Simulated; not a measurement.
# TeSbAl2Sr3, r2SCAN: a self-consistent calculation at fixed positions

Program: an electronic-structure code (development build), plane waves with its own PAW datasets. The cell is a crystal's, with a point defect. It was generated, and needn't be a real material.

## Input

Lengths are in Å, energies in eV and positions fractional. Keys for the starting density, mixing and convergence are left out.

```yaml
crystal:
  lattice:
    - [0.012905, -0.026625, 5.098478]
    - [4.310268, -0.005262, 0.010886]
    - [2.136406, 10.056175, -2.596194]
  atoms:
    - { symbol: Te, position: [0.369782, 0.6699, 0.727835] }
    - { symbol: Sb, position: [0.561773, 0.382374, 0.257339] }
    - { symbol: Al, position: [0.416147, 0.05929, 0.859202] }
    - { symbol: Al, position: [0.590842, 0.899112, 0.149244] }
    - { symbol: Sr, position: [0.949333, 0.539832, 0.009392] }
    - { symbol: Sr, position: [0.180552, 0.858964, 0.390542] }
    - { symbol: Sr, position: [0.85177, 0.145484, 0.643743] }
kpoints:
  mp_grid: { grid: [4, 4, 2], shift: [0.0, 0.5, 0.5] }
magnetization:
  spin_polarized: false
scf:
  occupations: { method: fermi_dirac, width: 0.0624 }
  lower_state_search: "off"
hamiltonian:
  pseudopotentials: { kind: paw }
  xc: r2scan
basis:
  ecutwfc: 500
```

## Result

- Free energy: -25242.5805 eV per cell, -3606.0829 eV per atom (its zero depends on the PAW datasets)
- Energy extrapolated to zero smearing: -25242.5486 eV per cell
- Valence electrons: 67
- k-points at the start of the run: 16
- Spin: not polarised

Electrons near each atom are the smooth valence density's integral over a sphere (radii in Å: Te 1.40, Sb 1.40, Al 1.40, Sr 1.40). The spheres may overlap, only waves up to 11 Å⁻¹ are summed, and the values aren't ionic charges.

| Atom | Electrons |
|---|---|
| Te 1 | 14.33 |
| Sb 2 | 13.36 |
| Al 3 | 2.22 |
| Al 4 | 2.25 |
| Sr 5 | 8.00 |
| Sr 6 | 8.01 |
| Sr 7 | 8.06 |

Long-wave Fourier components of the smooth valence density, as its integral over the cell times exp(-iG·r), in electrons:

| h k l | d, Å | Re | Im |
|---|---|---|---|
| 0 0 1 | 10.045 | -3.08 | 1.53 |
| 0 0 2 | 5.022 | -18.5 | -3.18 |
| 1 0 -1 | 4.954 | -5.01 | 1.28 |
| 1 0 0 | 4.929 | -8.78 | -3.25 |
| 0 1 0 | 4.216 | -9.78 | 4.55 |
| 0 1 1 | 4.212 | -18.5 | 3.63 |
| 1 0 -2 | 4.077 | 14.8 | 4.24 |
| 1 0 1 | 4.036 | 8.26 | 7.37 |
| 0 1 -1 | 3.628 | 1.38 | -3.40 |
| 0 1 2 | 3.620 | 2.66 | 2.58 |
| 0 0 3 | 3.348 | 16.5 | -2.97 |
| 1 1 0 | 3.300 | 22.5 | -0.88 |
| 1 -1 -1 | 3.283 | 22.4 | 3.80 |
| 1 0 -3 | 3.172 | 20.2 | 4.35 |

This state isn't known to be the ground state.
